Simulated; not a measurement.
# Dy2Pt2, PBE +U: a self-consistent calculation at fixed positions

Program: an electronic-structure code (development build), plane waves with its own PAW datasets. The cell is a known structure type with other elements put in, at an estimated volume. It was generated, and needn't be a real material.

## Input

Lengths are in Å, energies in eV and positions fractional. Keys for the starting density, mixing and convergence are left out.

```yaml
crystal:
  lattice:
    - [3.462606, 0.0, 0.0]
    - [0.0, 3.462606, 0.0]
    - [0.0, 0.0, 6.925212]
  atoms:
    - { symbol: Dy, position: [0.5, 0.5, 0.25], spin: 5.0 }
    - { symbol: Dy, position: [0.5, 0.5, 0.75], spin: 5.0 }
    - { symbol: Pt, position: [0.0, 0.0, 0.0] }
    - { symbol: Pt, position: [0.0, 0.0, 0.5] }
kpoints:
  mp_grid: { grid: [5, 5, 3], shift: [0.5, 0.5, 0.0] }
magnetization:
  spin_polarized: true
scf:
  occupations: { method: fermi_dirac }
hamiltonian:
  pseudopotentials: { kind: paw }
  xc: pbe
  hubbard:
    projectors: all-electron-ortho-atomic
    sites: [{ species: Dy, l: f, u_eff: 5.77 }]
basis:
  ecutwfc: 420
```

## Result

- Free energy: -46260.3047 eV per cell, -11565.0762 eV per atom (its zero depends on the PAW datasets)
- Energy extrapolated to zero smearing: -46260.2859 eV per cell
- Valence electrons: 76
- k-points at the start of the run: 38 (the crystal's symmetry wasn't imposed)
- Spin: collinear
- Total spin moment of the cell: about 10.1 μB

Electrons near each atom are the smooth valence density's integral over a sphere (radii in Å: Dy 1.40, Pt 1.40). The spheres may overlap, only waves up to 11 Å⁻¹ are summed, and the values aren't ionic charges. The spin moments are the program's own, from other spheres that don't overlap.

| Atom | Electrons | Spin moment, μB |
|---|---|---|
| Dy 1 | 17.79 | 5.03 |
| Dy 2 | 17.79 | 5.03 |
| Pt 3 | 17.00 | -0.04 |
| Pt 4 | 17.00 | -0.04 |

Long-wave Fourier components of the smooth valence density, as the integral over the cell of the density times exp(-iG·r), in electrons:

| h k l | d, Å | Re | Im |
|---|---|---|---|
| 0 0 2 | 3.463 | -2.87 | 0.00 |
| 0 1 0 | 3.463 | -2.88 | 0.00 |
| 1 0 0 | 3.463 | -2.88 | 0.00 |
| 0 1 2 | 2.448 | 38.4 | 0.00 |
| 0 1 -2 | 2.448 | 38.4 | 0.00 |
| 1 0 2 | 2.448 | 38.4 | 0.00 |
| 1 0 -2 | 2.448 | 38.4 | 0.00 |
| 1 1 0 | 2.448 | 38.4 | 0.00 |
| 1 -1 0 | 2.448 | 38.4 | 0.00 |
| 1 1 2 | 1.999 | -4.51 | 0.00 |
| 1 1 -2 | 1.999 | -4.51 | 0.00 |
| 1 -1 2 | 1.999 | -4.51 | 0.00 |
| 1 -1 -2 | 1.999 | -4.51 | 0.00 |
| 0 0 4 | 1.731 | 23.5 | 0.00 |

This state isn't known to be the ground state. An open f shell has many self-consistent states, and a run often ends in a higher one.
